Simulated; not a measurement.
# Cu4S8Y4, PBE +U: a self-consistent calculation at fixed positions

Program: an electronic-structure code (development build), plane waves with its own PAW datasets. The cell is disordered. It was generated, and needn't be a real material.

## Input

Lengths are in Å, energies in eV and positions fractional. Keys for the starting density, mixing and convergence are left out.

```yaml
crystal:
  lattice:
    - [7.138055, 0.376763, 1.391736]
    - [2.990633, 6.908495, -0.669652]
    - [-1.225208, 0.718497, 7.203209]
  atoms:
    - { symbol: Cu, position: [0.20367, 0.900503, 0.133836], spin: 1.0 }
    - { symbol: Cu, position: [0.28771, 0.391023, 0.119724], spin: 1.0 }
    - { symbol: Cu, position: [0.184721, 0.199374, 0.386358], spin: 1.0 }
    - { symbol: Cu, position: [0.814653, 0.505883, 0.490199], spin: 1.0 }
    - { symbol: S, position: [0.719381, 0.488435, 0.095426] }
    - { symbol: S, position: [0.848122, 0.203573, 0.273123] }
    - { symbol: S, position: [0.842963, 0.311683, 0.797737] }
    - { symbol: S, position: [0.662796, 0.191842, 0.006223] }
    - { symbol: "Y", position: [0.088088, 0.740049, 0.485613] }
    - { symbol: "Y", position: [0.516372, 0.309314, 0.565554] }
    - { symbol: "Y", position: [0.619601, 0.870984, 0.777741] }
    - { symbol: "Y", position: [0.625125, 0.886366, 0.2688] }
    - { symbol: S, position: [0.968343, 0.657568, 0.998828] }
    - { symbol: S, position: [0.096576, 0.432078, 0.726529] }
    - { symbol: S, position: [0.977188, 0.95031, 0.857769] }
    - { symbol: S, position: [0.187692, 0.082092, 0.710415] }
kpoints:
  mp_grid: { grid: [3, 3, 3], shift: [0.5, 0.5, 0.0] }
magnetization:
  spin_polarized: true
scf:
  occupations: { method: fermi_dirac }
  lower_state_search: "off"
hamiltonian:
  pseudopotentials: { kind: paw }
  xc: pbe
  hubbard:
    projectors: all-electron-ortho-atomic
    sites: [{ species: Cu, l: d, u_eff: 6.12 }]
basis:
  ecutwfc: 420
```

## Result

- Free energy: -49107.7611 eV per cell, -3069.2351 eV per atom (its zero depends on the PAW datasets)
- Energy extrapolated to zero smearing: -49107.5912 eV per cell
- Valence electrons: 168
- k-points at the start of the run: 14
- Spin: collinear, with every site's spin moment under 0.01 μB

Electrons near each atom are the smooth valence density's integral over a sphere (radii in Å: Cu 1.40, S 1.32, Y 1.40). The spheres may overlap, only waves up to 11 Å⁻¹ are summed, and the values aren't ionic charges.

| Atom | Electrons |
|---|---|
| Cu 1 | 18.18 |
| Cu 2 | 18.13 |
| Cu 3 | 18.30 |
| Cu 4 | 18.35 |
| S 5 | 5.16 |
| S 6 | 5.23 |
| S 7 | 5.32 |
| S 8 | 5.34 |
| Y 9 | 8.69 |
| Y 10 | 8.75 |
| Y 11 | 8.74 |
| Y 12 | 8.74 |
| S 13 | 5.22 |
| S 14 | 5.29 |
| S 15 | 5.32 |
| S 16 | 5.29 |

Long-wave Fourier components of the smooth valence density, as its integral over the cell times exp(-iG·r), in electrons:

| h k l | d, Å | Re | Im |
|---|---|---|---|
| 0 0 1 | 7.313 | -7.13 | -25.1 |
| 0 1 0 | 6.841 | -4.17 | -17.5 |
| 1 0 0 | 6.602 | 18.9 | -14.0 |
| 1 1 0 | 6.242 | -16.7 | -11.7 |
| 0 1 -1 | 5.218 | 18.3 | 12.9 |
| 1 0 1 | 5.057 | -32.7 | -13.3 |
| 0 1 1 | 4.801 | 7.69 | 7.28 |
| 1 1 -1 | 4.791 | 22.3 | 18.5 |
| 1 0 -1 | 4.758 | 16.7 | -12.2 |
| 1 1 1 | 4.706 | 11.9 | 19.9 |
| 1 -1 0 | 3.986 | 9.55 | -21.6 |
| 1 2 0 | 3.750 | 14.7 | -0.97 |
| 0 0 2 | 3.657 | 10.7 | -13.7 |
| 1 -1 1 | 3.633 | -4.37 | 3.41 |

This state isn't known to be the ground state.
